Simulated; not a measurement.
# C2S10Ca2Na2, BLYP: a self-consistent calculation at fixed positions

Program: an electronic-structure code (development build), plane waves with its own PAW datasets. The cell is a known structure type with other elements put in, at an estimated volume. It was generated, and needn't be a real material.

## Input

Lengths are in Å, energies in eV and positions fractional. Keys for the starting density, mixing and convergence are left out.

```yaml
crystal:
  lattice:
    - [5.925447, 0.0, 0.0]
    - [0.0, 13.032079, 0.0]
    - [0.0, 0.0, 5.329974]
  atoms:
    - { symbol: C, position: [0.0, 0.5, 0.452] }
    - { symbol: C, position: [0.5, 0.0, 0.548] }
    - { symbol: S, position: [0.257, 0.0, 0.708] }
    - { symbol: S, position: [0.757, 0.5, 0.292] }
    - { symbol: S, position: [0.743, 0.0, 0.708] }
    - { symbol: S, position: [0.243, 0.5, 0.292] }
    - { symbol: S, position: [0.0, 0.802, 0.25] }
    - { symbol: S, position: [0.5, 0.302, 0.75] }
    - { symbol: S, position: [0.0, 0.198, 0.25] }
    - { symbol: S, position: [0.5, 0.698, 0.75] }
    - { symbol: S, position: [0.5, 0.0, 0.24] }
    - { symbol: S, position: [0.0, 0.5, 0.76] }
    - { symbol: Ca, position: [0.0, 0.0, 0.25] }
    - { symbol: Ca, position: [0.5, 0.5, 0.75] }
    - { symbol: Na, position: [0.0, 0.25, 0.75] }
    - { symbol: Na, position: [0.5, 0.75, 0.25] }
kpoints:
  mp_grid: { grid: [3, 2, 4], shift: [0.5, 0.0, 0.0] }
magnetization:
  spin_polarized: false
scf:
  occupations: { method: gaussian, width: 0.0126 }
  lower_state_search: "off"
hamiltonian:
  pseudopotentials: { kind: paw }
  xc: blyp
basis:
  ecutwfc: 420
```

## Result

- Free energy: -16196.1064 eV per cell, -1012.2567 eV per atom (its zero depends on the PAW datasets)
- Energy extrapolated to zero smearing: -16196.1027 eV per cell
- Valence electrons: 106
- k-points at the start of the run: 12
- Spin: not polarised

Electrons near each atom are the smooth valence density's integral over a sphere (radii in Å: C 1.06, S 1.32, Ca 1.40, Na 1.40). The spheres may overlap, only waves up to 11 Å⁻¹ are summed, and the values aren't ionic charges.

| Atom | Electrons |
|---|---|
| C 1 | 4.47 |
| C 2 | 4.47 |
| S 3 | 5.59 |
| S 4 | 5.59 |
| S 5 | 5.59 |
| S 6 | 5.59 |
| S 7 | 5.01 |
| S 8 | 5.01 |
| S 9 | 5.08 |
| S 10 | 5.08 |
| S 11 | 5.67 |
| S 12 | 5.67 |
| Ca 13 | 8.56 |
| Ca 14 | 8.56 |
| Na 15 | 8.23 |
| Na 16 | 8.23 |

Long-wave Fourier components of the smooth valence density, as its integral over the cell times exp(-iG·r), in electrons:

| h k l | d, Å | Re | Im |
|---|---|---|---|
| 0 2 0 | 6.516 | 21.2 | -0.03 |
| 1 1 0 | 5.394 | 5.24 | -15.7 |
| 1 -1 0 | 5.394 | 5.24 | 15.7 |
| 0 0 1 | 5.330 | -10.6 | 0.00 |
| 0 1 1 | 4.933 | 15.4 | -11.0 |
| 0 1 -1 | 4.933 | -15.4 | 11.0 |
| 0 2 1 | 4.126 | -9.22 | 0.01 |
| 0 2 -1 | 4.126 | -9.22 | 0.01 |
| 1 0 1 | 3.963 | 0.00 | -9.08 |
| 1 0 -1 | 3.963 | 0.00 | 9.08 |
| 1 1 1 | 3.791 | 4.76 | 0.00 |
| 1 1 -1 | 3.791 | 4.76 | 0.00 |
| 1 -1 1 | 3.791 | 4.76 | 0.00 |
| 1 -1 -1 | 3.791 | 4.76 | 0.00 |

This state isn't known to be the ground state.
